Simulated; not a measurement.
# NH, a composed functional: a self-consistent calculation at fixed positions

Program: an electronic-structure code (development build), plane waves with its own PAW datasets. The system is an isolated atom, molecule or cluster in a periodic box.

## Input

Lengths are in Å, energies in eV and positions fractional. Keys for the starting density, mixing and convergence are left out.

```yaml
crystal:
  lattice:
    - [9.846102, 0.0, 0.0]
    - [0.0, 9.482897, 0.0]
    - [0.0, 0.0, 10.676023]
  atoms:
    - { symbol: "N", position: [0.507213512, 0.497398529, 0.546104623], spin: 2.0 }
    - { symbol: H, position: [0.492786488, 0.502601471, 0.453895377] }
kpoints:
  mp_grid: { grid: [1, 1, 1], shift: [0.0, 0.0, 0.0] }
magnetization:
  spin_polarized: true
scf:
  occupations: { method: fermi_dirac }
hamiltonian:
  pseudopotentials: { kind: paw }
  xc: { exchange: r2scan, correlation: pbe }
basis:
  ecutwfc: 500
```

## Result

- Free energy: -397.3569 eV per cell, -198.6785 eV per atom (its zero depends on the PAW datasets)
- Energy extrapolated to zero smearing: -397.3569 eV per cell
- Valence electrons: 6
- k-points at the start of the run: 1
- Spin: collinear
- Total spin moment of the cell: about 2.0 μB

Electrons near each atom are the smooth valence density's integral over a sphere (radii in Å: N 1.02, H 0.66). The spheres may overlap, only waves up to 11 Å⁻¹ are summed, and the values aren't ionic charges. The spin moments are the program's own, from other spheres that don't overlap.

| Atom | Electrons | Spin moment, μB |
|---|---|---|
| N 1 | 4.55 | 0.47 |
| H 2 | 1.03 | -0.01 |

Long-wave Fourier components of the smooth valence density, as its integral over the cell times exp(-iG·r), in electrons:

| h k l | d, Å | Re | Im |
|---|---|---|---|
| 0 0 1 | 10.676 | -5.51 | 1.27 |
| 1 0 0 | 9.846 | -5.74 | 0.20 |
| 0 1 0 | 9.483 | -5.73 | -0.07 |
| 1 0 1 | 7.238 | 5.20 | -1.39 |
| 1 0 -1 | 7.238 | 5.36 | 1.03 |
| 0 1 1 | 7.090 | 5.30 | -1.14 |
| 0 1 -1 | 7.090 | 5.24 | 1.27 |
| 1 1 0 | 6.830 | 5.49 | -0.12 |
| 1 -1 0 | 6.830 | 5.48 | -0.26 |
| 1 1 1 | 5.753 | -5.00 | 1.26 |
| 1 1 -1 | 5.753 | -5.10 | -1.04 |
| 1 -1 1 | 5.753 | -4.94 | 1.39 |
| 1 -1 -1 | 5.753 | -5.15 | -0.91 |
| 0 0 2 | 5.338 | 4.26 | -2.13 |

This state isn't known to be the ground state.
